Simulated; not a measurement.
# Co11RuSe12, PBE: a self-consistent calculation at fixed positions

Program: an electronic-structure code (development build), plane waves with its own PAW datasets. The cell is a crystal's, with a point defect. It was generated, and needn't be a real material.

## Input

Lengths are in Å, energies in eV and positions fractional. Keys for the starting density, mixing and convergence are left out.

```yaml
crystal:
  lattice:
    - [8.775752, 4.343439, -3.165838]
    - [1.195478, 1.926495, 5.995505]
    - [3.263256, -4.276853, 3.025115]
  atoms:
    - { symbol: Co, position: [0.005161, 0.17347, 0.699726] }
    - { symbol: Co, position: [0.99868, 0.664159, 0.729046] }
    - { symbol: Co, position: [0.506568, 0.121181, 0.185997] }
    - { symbol: Co, position: [0.486903, 0.691941, 0.21176] }
    - { symbol: Co, position: [0.330942, 0.933903, 0.671679] }
    - { symbol: Co, position: [0.335391, 0.494146, 0.675945] }
    - { symbol: Ru, position: [0.814634, 0.006057, 0.179177] }
    - { symbol: Co, position: [0.834289, 0.499923, 0.203016] }
    - { symbol: Co, position: [0.170595, 0.973354, 0.172274] }
    - { symbol: Co, position: [0.184041, 0.515781, 0.161517] }
    - { symbol: Co, position: [0.640141, 0.028973, 0.640845] }
    - { symbol: Co, position: [0.668094, 0.456456, 0.684145] }
    - { symbol: Se, position: [0.133366, 0.365899, 0.872661] }
    - { symbol: Se, position: [0.137979, 0.868392, 0.906887] }
    - { symbol: Se, position: [0.654219, 0.355849, 0.348691] }
    - { symbol: Se, position: [0.625347, 0.819745, 0.391545] }
    - { symbol: Se, position: [0.357845, 0.306425, 0.386865] }
    - { symbol: Se, position: [0.365114, 0.869649, 0.405617] }
    - { symbol: Se, position: [0.85353, 0.399484, 0.883222] }
    - { symbol: Se, position: [0.894245, 0.846343, 0.910232] }
    - { symbol: Se, position: [0.002762, 0.230374, 0.284129] }
    - { symbol: Se, position: [0.979798, 0.704088, 0.227394] }
    - { symbol: Se, position: [0.499537, 0.231674, 0.783706] }
    - { symbol: Se, position: [0.499273, 0.706795, 0.76632] }
kpoints:
  mp_grid: { grid: [2, 3, 3], shift: [0.0, 0.0, 0.0] }
magnetization:
  spin_polarized: false
scf:
  occupations: { method: fermi_dirac, width: 0.0406 }
  lower_state_search: "off"
hamiltonian:
  pseudopotentials: { kind: paw }
  xc: pbe
basis:
  ecutwfc: 420
```

## Result

- Free energy: -127877.6090 eV per cell, -5328.2337 eV per atom (its zero depends on the PAW datasets)
- Energy extrapolated to zero smearing: -127877.5369 eV per cell
- Valence electrons: 395
- k-points at the start of the run: 10
- Spin: not polarised

Electrons near each atom are the smooth valence density's integral over a sphere (radii in Å: Co 1.39, Ru 1.40, Se 1.40). The spheres may overlap, only waves up to 11 Å⁻¹ are summed, and the values aren't ionic charges.

| Atom | Electrons |
|---|---|
| Co 1 | 16.81 |
| Co 2 | 17.14 |
| Co 3 | 16.99 |
| Co 4 | 16.83 |
| Co 5 | 17.75 |
| Co 6 | 16.86 |
| Ru 7 | 15.26 |
| Co 8 | 17.67 |
| Co 9 | 17.03 |
| Co 10 | 16.78 |
| Co 11 | 16.84 |
| Co 12 | 17.05 |
| Se 13 | 15.34 |
| Se 14 | 15.87 |
| Se 15 | 15.44 |
| Se 16 | 15.67 |
| Se 17 | 15.20 |
| Se 18 | 16.31 |
| Se 19 | 15.44 |
| Se 20 | 16.01 |
| Se 21 | 15.19 |
| Se 22 | 16.06 |
| Se 23 | 15.39 |
| Se 24 | 15.46 |

Long-wave Fourier components of the smooth valence density, as the integral over the cell of the density times exp(-iG·r), in electrons:

| h k l | d, Å | Re | Im |
|---|---|---|---|
| 1 0 0 | 10.290 | -4.00 | -3.74 |
| 0 1 0 | 6.007 | -3.61 | 6.52 |
| 0 0 1 | 5.784 | 4.35 | -2.14 |
| 1 -1 0 | 5.199 | -23.3 | -11.8 |
| 1 1 0 | 5.177 | -1.38 | -10.1 |
| 0 1 1 | 5.162 | -0.75 | 0.00 |
| 2 0 0 | 5.145 | 40.2 | 0.83 |
| 1 0 1 | 5.061 | 67.9 | -4.14 |
| 1 0 -1 | 5.023 | 53.1 | -1.50 |
| 1 1 1 | 4.621 | -2.23 | 30.0 |
| 1 -1 -1 | 4.607 | -0.17 | -17.7 |
| 2 -1 0 | 3.917 | 25.2 | -16.7 |
| 2 1 0 | 3.898 | -0.51 | -0.19 |
| 2 0 1 | 3.861 | 9.26 | 9.02 |

This state isn't known to be the ground state. Spin polarisation was switched off, and a magnetic state may lie much lower.
